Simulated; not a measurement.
# SrNiO3, a composed functional: a self-consistent calculation at fixed positions

Program: an electronic-structure code (development build), plane waves with its own PAW datasets. The cell is a known structure type with other elements put in, at an estimated volume. It was generated, and needn't be a real material.

## Input

Lengths are in Å, energies in eV and positions fractional. Keys for the starting density, mixing and convergence are left out.

```yaml
crystal:
  lattice:
    - [3.74192026, 0.0, 0.0]
    - [0.0, 3.74192026, 0.0]
    - [0.0, 0.0, 3.74192026]
  atoms:
    - { symbol: Sr, position: [0.0, 0.0, 0.0] }
    - { symbol: Ni, position: [0.5, 0.5, 0.5] }
    - { symbol: O, position: [0.5, 0.0, 0.5] }
    - { symbol: O, position: [0.0, 0.5, 0.5] }
    - { symbol: O, position: [0.5, 0.5, 0.0] }
kpoints:
  mp_grid: { grid: [5, 5, 5], shift: [0.0, 0.0, 0.0] }
magnetization:
  spin_polarized: false
scf:
  occupations: { method: fermi_dirac, width: 0.0295 }
  lower_state_search: "off"
hamiltonian:
  pseudopotentials: { kind: paw }
  xc: { exchange: { pbe: 0.59, rpw86: 0.41 }, correlation: pbe }
basis:
  ecutwfc: 420
```

## Result

- Free energy: -11119.7760 eV per cell, -2223.9552 eV per atom (its zero depends on the PAW datasets)
- Energy extrapolated to zero smearing: -11119.7551 eV per cell
- Valence electrons: 46
- k-points at the start of the run: 10
- Spin: not polarised

Electrons near each atom are the smooth valence density's integral over a sphere (radii in Å: Sr 1.40, Ni 1.38, O 0.95). The spheres may overlap, only waves up to 11 Å⁻¹ are summed, and the values aren't ionic charges.

| Atom | Electrons |
|---|---|
| Sr 1 | 8.19 |
| Ni 2 | 19.06 |
| O 3 | 5.68 |
| O 4 | 5.68 |
| O 5 | 5.68 |

Long-wave Fourier components of the smooth valence density, as the integral over the cell of the density times exp(-iG·r), in electrons:

| h k l | d, Å | Re | Im |
|---|---|---|---|
| 0 0 1 | 3.742 | -13.7 | 0.00 |
| 0 1 0 | 3.742 | -13.7 | 0.00 |
| 1 0 0 | 3.742 | -13.7 | 0.00 |
| 0 1 1 | 2.646 | 12.4 | 0.00 |
| 0 1 -1 | 2.646 | 12.4 | 0.00 |
| 1 0 1 | 2.646 | 12.4 | 0.00 |
| 1 0 -1 | 2.646 | 12.4 | 0.00 |
| 1 1 0 | 2.646 | 12.4 | 0.00 |
| 1 -1 0 | 2.646 | 12.4 | 0.00 |
| 1 1 1 | 2.160 | 1.71 | 0.00 |
| 1 1 -1 | 2.160 | 1.71 | 0.00 |
| 1 -1 1 | 2.160 | 1.71 | 0.00 |
| 1 -1 -1 | 2.160 | 1.71 | 0.00 |
| 0 0 2 | 1.871 | 19.9 | 0.00 |

This state isn't known to be the ground state. Spin polarisation was switched off, and a magnetic state may lie much lower.
